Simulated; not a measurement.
# S4Sb4I4, PBE: a self-consistent calculation at fixed positions

Program: an electronic-structure code (development build), plane waves with its own PAW datasets. The cell is strained, with displaced atoms. It was generated, and needn't be a real material.

## Input

Lengths are in Å, energies in eV and positions fractional. Keys for the starting density, mixing and convergence are left out.

```yaml
crystal:
  lattice:
    - [8.626773, 0.03826, 0.020318]
    - [0.04549, 10.156061, -0.00785]
    - [0.009777, -0.003177, 4.11022]
  atoms:
    - { symbol: S, position: [0.843895, 0.052942, 0.278548] }
    - { symbol: S, position: [0.164441, 0.958378, 0.738865] }
    - { symbol: S, position: [0.359409, 0.452409, 0.245022] }
    - { symbol: S, position: [0.661121, 0.564944, 0.757543] }
    - { symbol: Sb, position: [0.113052, 0.117613, 0.176185] }
    - { symbol: Sb, position: [0.894997, 0.882687, 0.772336] }
    - { symbol: Sb, position: [0.617923, 0.384633, 0.25275] }
    - { symbol: Sb, position: [0.377363, 0.614048, 0.732711] }
    - { symbol: I, position: [0.523975, 0.819998, 0.219294] }
    - { symbol: I, position: [0.489262, 0.171073, 0.755326] }
    - { symbol: I, position: [0.006067, 0.67669, 0.248662] }
    - { symbol: I, position: [0.001461, 0.327262, 0.748657] }
kpoints:
  mp_grid: { grid: [2, 2, 5], shift: [0.0, 0.5, 0.0] }
magnetization:
  spin_polarized: false
scf:
  occupations: { method: fermi_dirac }
  lower_state_search: "off"
hamiltonian:
  pseudopotentials: { kind: paw }
  xc: pbe
basis:
  ecutwfc: 420
```

## Result

- Free energy: -59600.9398 eV per cell, -4966.7450 eV per atom (its zero depends on the PAW datasets)
- Energy extrapolated to zero smearing: -59600.9396 eV per cell
- Valence electrons: 152
- k-points at the start of the run: 10
- Spin: not polarised

Electrons near each atom are the smooth valence density's integral over a sphere (radii in Å: S 1.32, Sb 1.40, I 1.40). The spheres may overlap, only waves up to 11 Å⁻¹ are summed, and the values aren't ionic charges.

| Atom | Electrons |
|---|---|
| S 1 | 5.29 |
| S 2 | 5.35 |
| S 3 | 5.40 |
| S 4 | 5.23 |
| Sb 5 | 13.01 |
| Sb 6 | 12.92 |
| Sb 7 | 12.96 |
| Sb 8 | 12.91 |
| I 9 | 15.05 |
| I 10 | 15.05 |
| I 11 | 15.08 |
| I 12 | 15.08 |

Long-wave Fourier components of the smooth valence density, as its integral over the cell times exp(-iG·r), in electrons:

| h k l | d, Å | Re | Im |
|---|---|---|---|
| 0 1 0 | 10.156 | -0.24 | 0.66 |
| 1 0 0 | 8.626 | 0.94 | 0.00 |
| 1 1 0 | 6.604 | 10.4 | 0.24 |
| 1 -1 0 | 6.546 | 14.8 | 0.22 |
| 0 2 0 | 5.078 | -13.3 | -1.77 |
| 1 2 0 | 4.393 | -24.0 | 0.09 |
| 1 -2 0 | 4.359 | 23.2 | -2.35 |
| 2 0 0 | 4.313 | 50.6 | -3.04 |
| 0 0 1 | 4.110 | 7.19 | 1.19 |
| 2 1 0 | 3.983 | -17.2 | -0.88 |
| 2 -1 0 | 3.957 | 19.1 | -0.67 |
| 0 1 -1 | 3.812 | -5.89 | -2.06 |
| 0 1 1 | 3.808 | 17.0 | 0.78 |
| 1 0 1 | 3.717 | 6.43 | -0.13 |

This state isn't known to be the ground state.
